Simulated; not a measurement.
# LaH2, a composed functional: a self-consistent calculation at fixed positions

Program: an electronic-structure code (development build), plane waves with its own PAW datasets. The cell is a known structure type with other elements put in, at an estimated volume. It was generated, and needn't be a real material.

## Input

Lengths are in Å, energies in eV and positions fractional. Keys for the starting density, mixing and convergence are left out.

```yaml
crystal:
  lattice:
    - [0.0, 2.772398, 2.772398]
    - [2.772398, 0.0, 2.772398]
    - [2.772398, 2.772398, 0.0]
  atoms:
    - { symbol: La, position: [0.0, 0.0, 0.0] }
    - { symbol: H, position: [0.25, 0.25, 0.25] }
    - { symbol: H, position: [0.75, 0.75, 0.75] }
kpoints:
  mp_grid: { grid: [6, 6, 6], shift: [0.0, 0.0, 0.0] }
magnetization:
  spin_polarized: false
scf:
  occupations: { method: gaussian, width: 0.2417 }
  lower_state_search: "off"
hamiltonian:
  pseudopotentials: { kind: paw }
  xc: { exchange: r2scan, correlation: pbe }
basis:
  ecutwfc: 500
```

## Result

- Free energy: -6298.3894 eV per cell, -2099.4631 eV per atom (its zero depends on the PAW datasets)
- Energy extrapolated to zero smearing: -6298.3824 eV per cell
- Valence electrons: 13
- k-points at the start of the run: 16
- Spin: not polarised

Electrons near each atom are the smooth valence density's integral over a sphere (radii in Å: La 1.40, H 0.66). The spheres may overlap, only waves up to 11 Å⁻¹ are summed, and the values aren't ionic charges.

| Atom | Electrons |
|---|---|
| La 1 | 8.18 |
| H 2 | 0.70 |
| H 3 | 0.70 |

Long-wave Fourier components of the smooth valence density, as its integral over the cell times exp(-iG·r), in electrons:

| h k l | d, Å | Re | Im |
|---|---|---|---|
| 0 0 1 | 3.201 | 4.38 | 0.00 |
| 0 1 0 | 3.201 | 4.38 | 0.00 |
| 1 0 0 | 3.201 | 4.38 | 0.00 |
| 1 1 1 | 3.201 | 4.38 | 0.00 |
| 0 1 1 | 2.772 | 1.99 | 0.00 |
| 1 0 1 | 2.772 | 1.99 | 0.00 |
| 1 1 0 | 2.772 | 1.99 | 0.00 |
| 0 1 -1 | 1.960 | 2.30 | 0.00 |
| 1 0 -1 | 1.960 | 2.30 | 0.00 |
| 1 1 2 | 1.960 | 2.30 | 0.00 |
| 1 -1 0 | 1.960 | 2.30 | 0.00 |
| 1 2 1 | 1.960 | 2.30 | 0.00 |
| 2 1 1 | 1.960 | 2.30 | 0.00 |
| 0 1 2 | 1.672 | 0.51 | 0.00 |

This state isn't known to be the ground state.
